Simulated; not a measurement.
# LiBC4N4, r2SCAN: a self-consistent calculation at fixed positions

Program: an electronic-structure code (development build), plane waves with its own PAW datasets. The cell is strained, with displaced atoms. It was generated, and needn't be a real material.

## Input

Lengths are in Å, energies in eV and positions fractional. Keys for the starting density, mixing and convergence are left out.

```yaml
crystal:
  lattice:
    - [5.514154, -0.000856, -0.005156]
    - [-0.000856, 5.528939, 0.002536]
    - [-0.005156, 0.002536, 5.507699]
  atoms:
    - { symbol: Li, position: [0.490923, 0.536595, 0.513258] }
    - { symbol: B, position: [0.995091, 0.992537, 0.017019] }
    - { symbol: C, position: [0.837652, 0.165267, 0.157245] }
    - { symbol: C, position: [0.169674, 0.153942, 0.828514] }
    - { symbol: C, position: [0.150777, 0.827909, 0.172692] }
    - { symbol: C, position: [0.845997, 0.824636, 0.852327] }
    - { symbol: "N", position: [0.706679, 0.291577, 0.285055] }
    - { symbol: "N", position: [0.285939, 0.272722, 0.686501] }
    - { symbol: "N", position: [0.296097, 0.74055, 0.28764] }
    - { symbol: "N", position: [0.709685, 0.714082, 0.694843] }
kpoints:
  mp_grid: { grid: [3, 3, 3], shift: [0.5, 0.5, 0.5] }
magnetization:
  spin_polarized: false
scf:
  occupations: { method: fermi_dirac }
  lower_state_search: "off"
hamiltonian:
  pseudopotentials: { kind: paw }
  xc: r2scan
basis:
  ecutwfc: 500
```

## Result

- Free energy: -2905.9088 eV per cell, -290.5909 eV per atom (its zero depends on the PAW datasets)
- Energy extrapolated to zero smearing: -2905.9088 eV per cell
- Valence electrons: 42
- k-points at the start of the run: 14
- Spin: not polarised

Electrons near each atom are the smooth valence density's integral over a sphere (radii in Å: Li 1.40, B 1.15, C 1.06, N 1.02). The spheres may overlap, only waves up to 11 Å⁻¹ are summed, and the values aren't ionic charges.

| Atom | Electrons |
|---|---|
| Li 1 | 3.41 |
| B 2 | 4.17 |
| C 3 | 4.56 |
| C 4 | 4.48 |
| C 5 | 4.94 |
| C 6 | 4.27 |
| N 7 | 5.09 |
| N 8 | 5.16 |
| N 9 | 5.37 |
| N 10 | 4.98 |

Long-wave Fourier components of the smooth valence density, as its integral over the cell times exp(-iG·r), in electrons:

| h k l | d, Å | Re | Im |
|---|---|---|---|
| 0 1 0 | 5.529 | 3.41 | 0.99 |
| 1 0 0 | 5.514 | 2.30 | -0.13 |
| 0 0 1 | 5.508 | 1.38 | -0.59 |
| 1 -1 0 | 3.905 | 7.58 | -1.00 |
| 0 1 1 | 3.904 | 7.87 | -0.48 |
| 1 1 0 | 3.904 | 7.50 | -1.23 |
| 1 0 -1 | 3.901 | 7.96 | 1.08 |
| 0 1 -1 | 3.900 | 7.22 | 0.40 |
| 1 0 1 | 3.893 | 8.46 | 0.71 |
| 1 -1 -1 | 3.188 | 0.09 | -19.0 |
| 1 1 -1 | 3.186 | 1.54 | 19.7 |
| 1 1 1 | 3.184 | 1.72 | -17.6 |
| 1 -1 1 | 3.183 | -0.15 | 18.0 |
| 0 2 0 | 2.764 | -12.7 | -0.28 |

This state isn't known to be the ground state.
